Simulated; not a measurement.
# InAg2Tb, PBE: a self-consistent calculation at fixed positions

Program: an electronic-structure code (development build), plane waves with its own PAW datasets. The cell is a slab in vacuum. It was generated, and needn't be a real material.

## Input

Lengths are in Å, energies in eV and positions fractional. Keys for the starting density, mixing and convergence are left out.

```yaml
crystal:
  lattice:
    - [4.823021, 0.0, 0.0]
    - [2.397159, -4.218255, 0.0]
    - [0.0, 0.0, 16.634238]
  atoms:
    - { symbol: In, position: [0.196638, 0.209465, 0.1504] }
    - { symbol: Ag, position: [0.542521, 0.558683, 0.204187] }
    - { symbol: Ag, position: [0.894395, 0.867015, 0.086123] }
    - { symbol: Tb, position: [0.530551, 0.563267, 0.034614] }
kpoints:
  mp_grid: { grid: [4, 4, 1], shift: [0.5, 0.0, 0.0] }
magnetization:
  spin_polarized: false
scf:
  occupations: { method: fermi_dirac }
  lower_state_search: "off"
hamiltonian:
  pseudopotentials: { kind: paw }
  xc: pbe
basis:
  ecutwfc: 420
```

## Result

- Free energy: -30716.6403 eV per cell, -7679.1601 eV per atom (its zero depends on the PAW datasets)
- Energy extrapolated to zero smearing: -30716.1803 eV per cell
- Valence electrons: 70
- k-points at the start of the run: 8
- Spin: not polarised

Electrons near each atom are the smooth valence density's integral over a sphere (radii in Å: In 1.40, Ag 1.40, Tb 1.40). The spheres may overlap, only waves up to 11 Å⁻¹ are summed, and the values aren't ionic charges.

| Atom | Electrons |
|---|---|
| In 1 | 11.43 |
| Ag 2 | 18.00 |
| Ag 3 | 18.12 |
| Tb 4 | 16.91 |

Long-wave Fourier components of the smooth valence density, as its integral over the cell times exp(-iG·r), in electrons:

| h k l | d, Å | Re | Im |
|---|---|---|---|
| 0 0 1 | 16.634 | 47.0 | -42.0 |
| 0 0 2 | 8.317 | 5.51 | -44.4 |
| 0 0 3 | 5.545 | -11.2 | -19.0 |
| 0 1 0 | 4.218 | -14.6 | 13.1 |
| 1 0 0 | 4.193 | -13.4 | 7.14 |
| 1 1 0 | 4.181 | 17.2 | -6.95 |
| 0 0 4 | 4.159 | -0.77 | -4.11 |
| 0 1 1 | 4.089 | -1.75 | 20.3 |
| 0 1 -1 | 4.089 | -11.3 | 1.96 |
| 1 0 1 | 4.066 | -3.53 | 14.8 |
| 1 0 -1 | 4.066 | -7.53 | -1.79 |
| 1 1 1 | 4.055 | 4.40 | -8.67 |
| 1 1 -1 | 4.055 | 17.9 | 8.07 |
| 0 1 2 | 3.762 | 10.3 | 10.1 |

This state isn't known to be the ground state.
